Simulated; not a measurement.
# Y2Nb2O8, r2SCAN: a self-consistent calculation at fixed positions

Program: an electronic-structure code (development build), plane waves with its own PAW datasets. The cell matches entry 9011435 of the Crystallography Open Database, at 1.015 times its volume per atom.

## Input

Lengths are in Å, energies in eV and positions fractional. Keys for the starting density, mixing and convergence are left out.

```yaml
crystal:
  lattice:
    - [3.84188094, 5.52729552, 0.0]
    - [3.84188094, -5.52729552, 0.0]
    - [3.99737727, 0.0, -3.54654645]
  atoms:
    - { symbol: "Y", position: [0.3763, 0.6237, 0.75] }
    - { symbol: "Y", position: [0.6237, 0.3763, 0.25] }
    - { symbol: Nb, position: [0.8578, 0.1422, 0.75] }
    - { symbol: Nb, position: [0.1422, 0.8578, 0.25] }
    - { symbol: O, position: [0.9935, 0.4299, 0.7855] }
    - { symbol: O, position: [0.5701, 0.0065, 0.7145] }
    - { symbol: O, position: [0.0065, 0.5701, 0.2145] }
    - { symbol: O, position: [0.4299, 0.9935, 0.2855] }
    - { symbol: O, position: [0.2076, 0.2878, 0.3467] }
    - { symbol: O, position: [0.7122, 0.7924, 0.1533] }
    - { symbol: O, position: [0.7924, 0.7122, 0.6533] }
    - { symbol: O, position: [0.2878, 0.2076, 0.8467] }
kpoints:
  mp_grid: { grid: [4, 4, 5], shift: [0.0, 0.0, 0.0] }
magnetization:
  spin_polarized: true
scf:
  occupations: { method: fermi_dirac }
hamiltonian:
  pseudopotentials: { kind: paw }
  xc: r2scan
basis:
  ecutwfc: 500
```

## Result

- Free energy: -21416.0896 eV per cell, -1784.6741 eV per atom (its zero depends on the PAW datasets)
- Energy extrapolated to zero smearing: -21416.0896 eV per cell
- Valence electrons: 96
- k-points at the start of the run: 27
- Spin: collinear, with every site's spin moment under 0.01 μB

Electrons near each atom are the smooth valence density's integral over a sphere (radii in Å: Y 1.40, Nb 1.40, O 0.95). The spheres may overlap, only waves up to 11 Å⁻¹ are summed, and the values aren't ionic charges.

| Atom | Electrons |
|---|---|
| Y 1 | 8.84 |
| Y 2 | 8.84 |
| Nb 3 | 12.11 |
| Nb 4 | 12.11 |
| O 5 | 5.79 |
| O 6 | 5.79 |
| O 7 | 5.79 |
| O 8 | 5.79 |
| O 9 | 5.81 |
| O 10 | 5.81 |
| O 11 | 5.81 |
| O 12 | 5.81 |

Long-wave Fourier components of the smooth valence density, as its integral over the cell times exp(-iG·r), in electrons:

| h k l | d, Å | Re | Im |
|---|---|---|---|
| 1 -1 0 | 5.527 | -5.11 | 0.00 |
| 0 1 1 | 4.799 | 7.38 | 0.00 |
| 1 0 1 | 4.799 | -7.38 | 0.00 |
| 0 1 0 | 4.630 | 2.20 | 0.00 |
| 1 0 0 | 4.630 | 2.20 | 0.00 |
| 0 2 1 | 3.153 | 25.1 | 0.00 |
| 2 0 1 | 3.153 | -25.1 | 0.00 |
| 1 -2 -1 | 3.030 | 5.13 | 0.00 |
| 2 -1 1 | 3.030 | -5.13 | 0.00 |
| 1 -2 0 | 2.987 | -6.76 | 0.00 |
| 2 -1 0 | 2.987 | -6.76 | 0.00 |
| 1 -1 1 | 2.985 | -22.9 | 0.00 |
| 1 -1 -1 | 2.985 | 22.9 | 0.00 |
| 2 -2 0 | 2.764 | 0.61 | 0.00 |

This state isn't known to be the ground state.
